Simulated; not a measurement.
# Pb2V2O6, LDA +U: a self-consistent calculation at fixed positions

Program: an electronic-structure code (development build), plane waves with its own PAW datasets. The cell matches entry 4004043 of the Crystallography Open Database, at 0.989 times its volume per atom.

## Input

Lengths are in Å, energies in eV and positions fractional. Keys for the starting density, mixing and convergence are left out.

```yaml
crystal:
  lattice:
    - [3.792592, 3.792592, 0.0]
    - [0.0, 3.792592, 4.680151]
    - [3.792592, 0.0, 4.680151]
  atoms:
    - { symbol: Pb, position: [0.0, 0.0, 0.0] }
    - { symbol: Pb, position: [0.5, 0.5, 0.5] }
    - { symbol: V, position: [0.2163, 0.2837, 0.2837] }
    - { symbol: V, position: [0.7163, 0.7837, 0.7837] }
    - { symbol: O, position: [0.3949, 0.1051, 0.1051] }
    - { symbol: O, position: [0.8949, 0.6051, 0.6051] }
    - { symbol: O, position: [0.40425, 0.59575, 0.09575] }
    - { symbol: O, position: [0.90425, 0.09575, 0.59575] }
    - { symbol: O, position: [0.40425, 0.09575, 0.59575] }
    - { symbol: O, position: [0.90425, 0.59575, 0.09575] }
kpoints:
  mp_grid: { grid: [4, 4, 4], shift: [0.0, 0.0, 0.0] }
magnetization:
  spin_polarized: true
  magnetic_field: 180.02
scf:
  occupations: { method: fermi_dirac }
hamiltonian:
  pseudopotentials: { kind: paw }
  xc: lda
  hubbard:
    projectors: all-electron-ortho-atomic
    sites: [{ species: V, l: d, u_eff: 2.81 }]
total_charge: 1
basis:
  ecutwfc: 420
```

## Result

- Free energy: -32265.5678 eV per cell, -3226.5568 eV per atom (its zero depends on the PAW datasets)
- Energy extrapolated to zero smearing: -32265.5325 eV per cell
- Valence electrons: 89
- k-points at the start of the run: 13
- Spin: collinear
- Total spin moment of the cell: about 1.0 μB

Electrons near each atom are the smooth valence density's integral over a sphere (radii in Å: Pb 1.40, V 1.40, O 0.95). The spheres may overlap, only waves up to 11 Å⁻¹ are summed, and the values aren't ionic charges. The spin moments are the program's own, from other spheres that don't overlap.

| Atom | Electrons | Spin moment, μB |
|---|---|---|
| Pb 1 | 11.87 | -0.01 |
| Pb 2 | 11.87 | -0.01 |
| V 3 | 13.28 | 0.46 |
| V 4 | 13.28 | 0.46 |
| O 5 | 5.61 | -0.07 |
| O 6 | 5.61 | -0.07 |
| O 7 | 5.64 | -0.04 |
| O 8 | 5.64 | -0.04 |
| O 9 | 5.64 | -0.04 |
| O 10 | 5.64 | -0.04 |

Long-wave Fourier components of the smooth valence density, as its integral over the cell times exp(-iG·r), in electrons:

| h k l | d, Å | Re | Im |
|---|---|---|---|
| 0 1 1 | 4.680 | -3.22 | 18.0 |
| 1 0 1 | 3.793 | -10.4 | 0.00 |
| 1 1 0 | 3.793 | -10.4 | 0.00 |
| 1 0 -1 | 2.947 | 27.2 | -1.88 |
| 1 1 2 | 2.947 | 27.2 | 1.88 |
| 1 2 1 | 2.947 | 27.2 | 1.88 |
| 1 -1 0 | 2.947 | 27.2 | -1.88 |
| 0 1 -1 | 2.682 | 19.8 | 0.00 |
| 2 1 1 | 2.682 | 19.8 | 0.00 |
| 0 2 2 | 2.340 | 2.76 | -23.3 |
| 0 0 2 | 2.327 | 5.79 | -15.1 |
| 0 2 0 | 2.327 | 5.79 | -15.1 |
| 2 0 0 | 2.327 | 5.79 | 15.1 |
| 2 2 2 | 2.327 | 5.79 | -15.1 |

This state isn't known to be the ground state.
